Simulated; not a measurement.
# Sr2F2Zn2P2, PBE: a self-consistent calculation at fixed positions

Program: an electronic-structure code (development build), plane waves with its own PAW datasets. The cell is strained, with displaced atoms. It was generated, and needn't be a real material.

## Input

Lengths are in Å, energies in eV and positions fractional. Keys for the starting density, mixing and convergence are left out.

```yaml
crystal:
  lattice:
    - [4.140055, -0.065932, -0.034682]
    - [-0.065932, 4.060747, 0.057064]
    - [-0.077522, 0.127551, 9.221138]
  atoms:
    - { symbol: Sr, position: [0.250242, 0.240328, 0.348962] }
    - { symbol: Sr, position: [0.759236, 0.757023, 0.646126] }
    - { symbol: F, position: [0.243736, 0.726422, 0.501919] }
    - { symbol: F, position: [0.747142, 0.250216, 0.493786] }
    - { symbol: Zn, position: [0.257635, 0.750422, 0.999744] }
    - { symbol: Zn, position: [0.752839, 0.240724, 0.002312] }
    - { symbol: P, position: [0.753074, 0.750064, 0.167194] }
    - { symbol: P, position: [0.238997, 0.235351, 0.835653] }
kpoints:
  mp_grid: { grid: [4, 5, 2], shift: [0.5, 0.0, 0.0] }
magnetization:
  spin_polarized: false
scf:
  occupations: { method: fermi_dirac }
  lower_state_search: "off"
hamiltonian:
  pseudopotentials: { kind: paw }
  xc: pbe
basis:
  ecutwfc: 420
```

## Result

- Free energy: -16864.1546 eV per cell, -2108.0193 eV per atom (its zero depends on the PAW datasets)
- Energy extrapolated to zero smearing: -16864.1546 eV per cell
- Valence electrons: 68
- k-points at the start of the run: 20
- Spin: not polarised

Electrons near each atom are the smooth valence density's integral over a sphere (radii in Å: Sr 1.40, F 0.96, Zn 1.40, P 1.39). The spheres may overlap, only waves up to 11 Å⁻¹ are summed, and the values aren't ionic charges.

| Atom | Electrons |
|---|---|
| Sr 1 | 8.03 |
| Sr 2 | 8.02 |
| F 3 | 6.73 |
| F 4 | 6.73 |
| Zn 5 | 11.23 |
| Zn 6 | 11.23 |
| P 7 | 4.51 |
| P 8 | 4.50 |

Long-wave Fourier components of the smooth valence density, as its integral over the cell times exp(-iG·r), in electrons:

| h k l | d, Å | Re | Im |
|---|---|---|---|
| 0 0 1 | 9.217 | 3.16 | -0.54 |
| 0 0 2 | 4.609 | 25.6 | 0.03 |
| 1 0 0 | 4.138 | 0.48 | 0.01 |
| 0 1 0 | 4.058 | 0.58 | -0.04 |
| 1 0 -1 | 3.798 | 3.68 | -0.58 |
| 1 0 1 | 3.752 | -4.64 | 0.23 |
| 0 1 1 | 3.752 | -3.82 | 0.01 |
| 0 1 -1 | 3.677 | 6.28 | -0.21 |
| 1 0 -2 | 3.104 | -12.6 | 0.43 |
| 0 1 2 | 3.088 | 12.3 | 0.43 |
| 0 0 3 | 3.072 | 11.1 | -0.26 |
| 1 0 2 | 3.055 | 11.7 | 0.01 |
| 0 1 -2 | 3.005 | -12.9 | -0.04 |
| 1 -1 0 | 2.945 | -15.0 | 1.09 |

This state isn't known to be the ground state.
